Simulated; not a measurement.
# Ni2Cd, r2SCAN with spin-orbit coupling: a self-consistent calculation at fixed positions

Program: an electronic-structure code (development build), plane waves with its own PAW datasets. The cell is a known structure type with other elements put in, then strained and with its atoms displaced. It was generated, and needn't be a real material.

## Input

Lengths are in Å, energies in eV and positions fractional. Keys for the starting density, mixing and convergence are left out.

```yaml
crystal:
  lattice:
    - [-0.010383, 3.351153, 0.002663]
    - [3.365291, -0.010383, 0.003324]
    - [1.673273, 1.667035, -4.158025]
  atoms:
    - { symbol: Ni, position: [0.297617, 0.268114, 0.312999] }
    - { symbol: Ni, position: [0.721946, 0.694187, 0.650849] }
    - { symbol: Cd, position: [0.957873, 0.926784, 0.093379] }
kpoints:
  mp_grid: { grid: [6, 6, 4], shift: [0.0, 0.0, 0.5] }
magnetization:
  noncollinear: true
  spin_orbit: true
scf:
  occupations: { method: fermi_dirac, width: 0.1463 }
hamiltonian:
  pseudopotentials: { kind: paw_fr }
  xc: r2scan
basis:
  ecutwfc: 500
```

## Result

- Free energy: -19945.7269 eV per cell, -6648.5756 eV per atom (its zero depends on the PAW datasets)
- Energy extrapolated to zero smearing: -19945.5903 eV per cell
- Valence electrons: 56
- k-points at the start of the run: 72
- Spin: spinor wavefunctions, with every site's spin moment under 0.01 μB

Electrons near each atom are the smooth valence density's integral over a sphere (radii in Å: Ni 1.38, Cd 1.40). The spheres may overlap, only waves up to 11 Å⁻¹ are summed, and the values aren't ionic charges.

| Atom | Electrons |
|---|---|
| Ni 1 | 17.64 |
| Ni 2 | 17.44 |
| Cd 3 | 19.04 |

Long-wave Fourier components of the smooth valence density, as its integral over the cell times exp(-iG·r), in electrons:

| h k l | d, Å | Re | Im |
|---|---|---|---|
| 0 0 1 | 4.161 | -1.65 | -10.6 |
| 0 1 0 | 3.122 | 6.07 | 5.38 |
| 0 1 1 | 3.118 | -6.27 | -6.49 |
| 1 0 0 | 3.110 | 6.82 | 4.00 |
| 1 0 1 | 3.107 | -7.29 | -5.44 |
| 1 -1 0 | 2.382 | 34.4 | -6.44 |
| 1 1 1 | 2.367 | 30.4 | 4.88 |
| 0 1 -1 | 2.143 | 26.3 | 8.73 |
| 1 0 -1 | 2.139 | 27.6 | 3.76 |
| 0 1 2 | 2.138 | 27.3 | 0.63 |
| 1 0 2 | 2.135 | 26.8 | -4.34 |
| 0 0 2 | 2.080 | -7.33 | -11.5 |
| 1 -1 1 | 2.067 | -3.82 | -6.08 |
| 1 -1 -1 | 2.067 | -1.12 | 6.70 |

A later search on this cell and these settings reached a state 8.4 meV per atom lower, so the state above isn't the ground state.
